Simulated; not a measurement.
# VN, PBE: a self-consistent calculation at fixed positions

Program: an electronic-structure code (development build), plane waves with its own PAW datasets. The cell is a known structure type with other elements put in, at an estimated volume. It was generated, and needn't be a real material.

## Input

Lengths are in Å, energies in eV and positions fractional. Keys for the starting density, mixing and convergence are left out.

```yaml
crystal:
  lattice:
    - [0.0, 2.28957232, 2.28957232]
    - [2.28957232, 0.0, 2.28957232]
    - [2.28957232, 2.28957232, 0.0]
  atoms:
    - { symbol: V, position: [0.0, 0.0, 0.0], spin: 2.0 }
    - { symbol: "N", position: [0.25, 0.25, 0.25] }
kpoints:
  mp_grid: { grid: [7, 7, 7], shift: [0.0, 0.0, 0.0] }
magnetization:
  spin_polarized: true
scf:
  occupations: { method: fermi_dirac }
hamiltonian:
  pseudopotentials: { kind: paw }
  xc: pbe
basis:
  ecutwfc: 420
```

## Result

- Free energy: -3298.0272 eV per cell, -1649.0136 eV per atom (its zero depends on the PAW datasets)
- Energy extrapolated to zero smearing: -3297.9891 eV per cell
- Valence electrons: 18
- k-points at the start of the run: 20
- Spin: collinear
- Total spin moment of the cell: about 1.1 μB

Electrons near each atom are the smooth valence density's integral over a sphere (radii in Å: V 1.40, N 1.02). The spheres may overlap, only waves up to 11 Å⁻¹ are summed, and the values aren't ionic charges. The spin moments are the program's own, from other spheres that don't overlap.

| Atom | Electrons | Spin moment, μB |
|---|---|---|
| V 1 | 12.72 | 0.88 |
| N 2 | 4.98 | -0.08 |

Long-wave Fourier components of the smooth valence density, as its integral over the cell times exp(-iG·r), in electrons:

| h k l | d, Å | Re | Im |
|---|---|---|---|
| 0 0 1 | 2.644 | 7.52 | -3.07 |
| 0 1 0 | 2.644 | 7.52 | -3.07 |
| 1 0 0 | 2.644 | 7.52 | -3.07 |
| 1 1 1 | 2.644 | 7.52 | 3.07 |
| 0 1 1 | 2.290 | 4.05 | 0.00 |
| 1 0 1 | 2.290 | 4.05 | 0.00 |
| 1 1 0 | 2.290 | 4.05 | 0.00 |
| 0 1 -1 | 1.619 | 5.57 | 0.00 |
| 1 0 -1 | 1.619 | 5.57 | 0.00 |
| 1 1 2 | 1.619 | 5.57 | 0.00 |
| 1 2 1 | 1.619 | 5.57 | 0.00 |
| 1 -1 0 | 1.619 | 5.57 | 0.00 |
| 2 1 1 | 1.619 | 5.57 | 0.00 |
| 1 1 -1 | 1.381 | 3.16 | -0.75 |

This state isn't known to be the ground state.
